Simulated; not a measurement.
# Li4In2Si2O8, r2SCAN: a self-consistent calculation at fixed positions

Program: an electronic-structure code (development build), plane waves with its own PAW datasets. The cell is a known structure type with other elements put in, at an estimated volume. It was generated, and needn't be a real material.

## Input

Lengths are in Å, energies in eV and positions fractional. Keys for the starting density, mixing and convergence are left out.

```yaml
crystal:
  lattice:
    - [6.573869, 0.0, 0.0]
    - [0.0, 5.603933, 0.0]
    - [0.0, 0.0, 5.206752]
  atoms:
    - { symbol: Li, position: [0.24615, 0.33081, 0.00692] }
    - { symbol: Li, position: [0.25385, 0.66919, 0.50692] }
    - { symbol: Li, position: [0.75385, 0.33081, 0.00692] }
    - { symbol: Li, position: [0.74615, 0.66919, 0.50692] }
    - { symbol: In, position: [0.5, 0.82806, 0.99801] }
    - { symbol: In, position: [0.0, 0.17194, 0.49801] }
    - { symbol: Si, position: [0.0, 0.83175, 0.00943] }
    - { symbol: Si, position: [0.5, 0.16825, 0.50943] }
    - { symbol: O, position: [0.21837, 0.68523, 0.89528] }
    - { symbol: O, position: [0.28163, 0.31477, 0.39528] }
    - { symbol: O, position: [0.78163, 0.68523, 0.89528] }
    - { symbol: O, position: [0.71837, 0.31477, 0.39528] }
    - { symbol: O, position: [0.0, 0.12537, 0.92156] }
    - { symbol: O, position: [0.5, 0.87463, 0.42156] }
    - { symbol: O, position: [0.5, 0.17326, 0.84733] }
    - { symbol: O, position: [0.0, 0.82674, 0.34733] }
kpoints:
  mp_grid: { grid: [3, 3, 4], shift: [0.5, 0.0, 0.5] }
magnetization:
  spin_polarized: false
scf:
  occupations: { method: fermi_dirac }
  lower_state_search: "off"
hamiltonian:
  pseudopotentials: { kind: paw }
  xc: r2scan
basis:
  ecutwfc: 500
```

## Result

- Free energy: -17884.6337 eV per cell, -1117.7896 eV per atom (its zero depends on the PAW datasets)
- Energy extrapolated to zero smearing: -17884.5726 eV per cell
- Valence electrons: 94
- k-points at the start of the run: 8
- Spin: not polarised

Electrons near each atom are the smooth valence density's integral over a sphere (radii in Å: Li 1.40, In 1.40, Si 1.40, O 0.95). The spheres may overlap, only waves up to 11 Å⁻¹ are summed, and the values aren't ionic charges.

| Atom | Electrons |
|---|---|
| Li 1 | 3.21 |
| Li 2 | 3.21 |
| Li 3 | 3.21 |
| Li 4 | 3.21 |
| In 5 | 11.68 |
| In 6 | 11.68 |
| Si 7 | 5.50 |
| Si 8 | 5.50 |
| O 9 | 5.78 |
| O 10 | 5.78 |
| O 11 | 5.78 |
| O 12 | 5.78 |
| O 13 | 5.79 |
| O 14 | 5.79 |
| O 15 | 5.79 |
| O 16 | 5.79 |

Long-wave Fourier components of the smooth valence density, as its integral over the cell times exp(-iG·r), in electrons:

| h k l | d, Å | Re | Im |
|---|---|---|---|
| 0 1 0 | 5.604 | 12.0 | 0.00 |
| 1 1 0 | 4.265 | 0.00 | -8.02 |
| 1 -1 0 | 4.265 | 0.00 | 8.02 |
| 1 0 1 | 4.082 | -8.47 | -1.51 |
| 1 0 -1 | 4.082 | -8.47 | 1.51 |
| 0 1 1 | 3.814 | -0.95 | 14.4 |
| 0 1 -1 | 3.814 | 0.95 | 14.4 |
| 1 1 1 | 3.299 | -4.33 | -1.58 |
| 1 1 -1 | 3.299 | -4.33 | 1.58 |
| 1 -1 1 | 3.299 | -4.33 | -1.58 |
| 1 -1 -1 | 3.299 | -4.33 | 1.58 |
| 2 0 0 | 3.287 | 12.0 | 0.00 |
| 2 1 0 | 2.835 | 27.7 | 0.00 |
| 2 -1 0 | 2.835 | 27.7 | 0.00 |

This state isn't known to be the ground state.
